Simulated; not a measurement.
# As2Mg2Na2, PBE: a self-consistent calculation at fixed positions

Program: an electronic-structure code (development build), plane waves with its own PAW datasets. The cell matches entry 8103917 of the Crystallography Open Database, at 1.023 times its volume per atom.

## Input

Lengths are in Å, energies in eV and positions fractional. Keys for the starting density, mixing and convergence are left out.

```yaml
crystal:
  lattice:
    - [4.451141, 0.0, 0.0]
    - [0.0, 4.451141, 0.0]
    - [0.0, 0.0, 7.185111]
  atoms:
    - { symbol: As, position: [0.25, 0.25, 0.21441] }
    - { symbol: As, position: [0.75, 0.75, 0.78559] }
    - { symbol: Mg, position: [0.75, 0.25, 0.0] }
    - { symbol: Mg, position: [0.25, 0.75, 0.0] }
    - { symbol: Na, position: [0.25, 0.25, 0.63048] }
    - { symbol: Na, position: [0.75, 0.75, 0.36952] }
kpoints:
  mp_grid: { grid: [4, 4, 3], shift: [0.5, 0.5, 0.0] }
magnetization:
  spin_polarized: false
scf:
  occupations: { method: gaussian, width: 0.0894 }
  lower_state_search: "off"
hamiltonian:
  pseudopotentials: { kind: paw }
  xc: pbe
basis:
  ecutwfc: 420
```

## Result

- Free energy: -16536.6134 eV per cell, -2756.1022 eV per atom (its zero depends on the PAW datasets)
- Energy extrapolated to zero smearing: -16536.6134 eV per cell
- Valence electrons: 68
- k-points at the start of the run: 6
- Spin: not polarised

Electrons near each atom are the smooth valence density's integral over a sphere (radii in Å: As 1.40, Mg 1.40, Na 1.40). The spheres may overlap, only waves up to 11 Å⁻¹ are summed, and the values aren't ionic charges.

| Atom | Electrons |
|---|---|
| As 1 | 14.10 |
| As 2 | 14.10 |
| Mg 3 | 9.01 |
| Mg 4 | 9.01 |
| Na 5 | 8.21 |
| Na 6 | 8.21 |

Long-wave Fourier components of the smooth valence density, as its integral over the cell times exp(-iG·r), in electrons:

| h k l | d, Å | Re | Im |
|---|---|---|---|
| 0 0 1 | 7.185 | 13.2 | 0.00 |
| 0 1 1 | 3.784 | -12.1 | 0.00 |
| 0 1 -1 | 3.784 | 12.1 | 0.00 |
| 1 0 1 | 3.784 | -12.1 | 0.00 |
| 1 0 -1 | 3.784 | 12.1 | 0.00 |
| 0 0 2 | 3.593 | -6.10 | 0.00 |
| 1 1 0 | 3.147 | -19.9 | 0.00 |
| 1 -1 0 | 3.147 | 19.9 | 0.00 |
| 1 1 1 | 2.883 | 18.5 | 0.00 |
| 1 1 -1 | 2.883 | 18.5 | 0.00 |
| 1 -1 1 | 2.883 | -18.5 | 0.00 |
| 1 -1 -1 | 2.883 | -18.5 | 0.00 |
| 0 1 2 | 2.796 | -21.2 | 0.00 |
| 0 1 -2 | 2.796 | 21.2 | 0.00 |

This state isn't known to be the ground state.
